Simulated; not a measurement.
# Mg2Sb2Ba, ωPBEh: a self-consistent calculation at fixed positions

Program: an electronic-structure code (development build), plane waves with its own PAW datasets. The cell is strained, with displaced atoms. It was generated, and needn't be a real material.

## Input

Lengths are in Å, energies in eV and positions fractional. Keys for the starting density, mixing and convergence are left out.

```yaml
crystal:
  lattice:
    - [2.294336, 3.942075, -0.05483]
    - [-2.336834, 3.966611, -0.02142]
    - [-0.056734, -0.074756, 7.887744]
  atoms:
    - { symbol: Mg, position: [0.33717, 0.333387, 0.627414] }
    - { symbol: Mg, position: [0.704931, 0.654725, 0.339362] }
    - { symbol: Sb, position: [0.259133, 0.27347, 0.243088] }
    - { symbol: Sb, position: [0.610228, 0.653208, 0.714111] }
    - { symbol: Ba, position: [0.953952, 0.092333, 0.000901] }
kpoints:
  mp_grid: { grid: [3, 3, 1], shift: [0, 0, 0] }
magnetization:
  spin_polarized: false
scf:
  occupations: { method: gaussian, width: 0.165 }
hamiltonian:
  pseudopotentials: { kind: paw }
  xc: wpbeh
basis:
  ecutwfc: 420
```

## Result

The hybrid ran on the mesh above. Its free energy and density were then corrected to a 5×5×3 mesh, by adding the change that a PBE run showed between the two meshes.

- Free energy: -22771.6695 eV per cell, -4554.3339 eV per atom (its zero depends on the PAW datasets)
- Valence electrons: 60
- k-points at the start of the run: 5
- Spin: not polarised

Electrons near each atom are the smooth valence density's integral over a sphere (radii in Å: Mg 1.40, Sb 1.40, Ba 1.40). The spheres may overlap, only waves up to 11 Å⁻¹ are summed, and the values aren't ionic charges.

| Atom | Electrons |
|---|---|
| Mg 1 | 9.03 |
| Mg 2 | 9.08 |
| Sb 3 | 13.50 |
| Sb 4 | 13.36 |
| Ba 5 | 7.50 |

Long-wave Fourier components of the smooth valence density, as its integral over the cell times exp(-iG·r), in electrons:

| h k l | d, Å | Re | Im |
|---|---|---|---|
| 0 0 1 | 7.886 | -5.62 | -1.54 |
| 0 1 0 | 4.015 | -12.0 | -5.09 |
| 1 0 0 | 3.977 | -10.4 | -1.67 |
| 1 1 0 | 3.954 | -15.4 | -9.34 |
| 0 0 2 | 3.943 | -19.3 | -6.54 |
| 1 0 -1 | 3.583 | 15.8 | 8.25 |
| 0 1 1 | 3.582 | 1.61 | -6.90 |
| 0 1 -1 | 3.574 | 18.3 | -0.23 |
| 1 1 -1 | 3.562 | 6.88 | -11.0 |
| 1 0 1 | 3.520 | 4.13 | -8.08 |
| 1 1 1 | 3.507 | 11.1 | 10.1 |
| 1 0 -2 | 2.832 | 20.5 | -2.96 |
| 1 1 -2 | 2.819 | 6.48 | 6.79 |
| 0 1 2 | 2.817 | 1.08 | 0.31 |

This state isn't known to be the ground state.
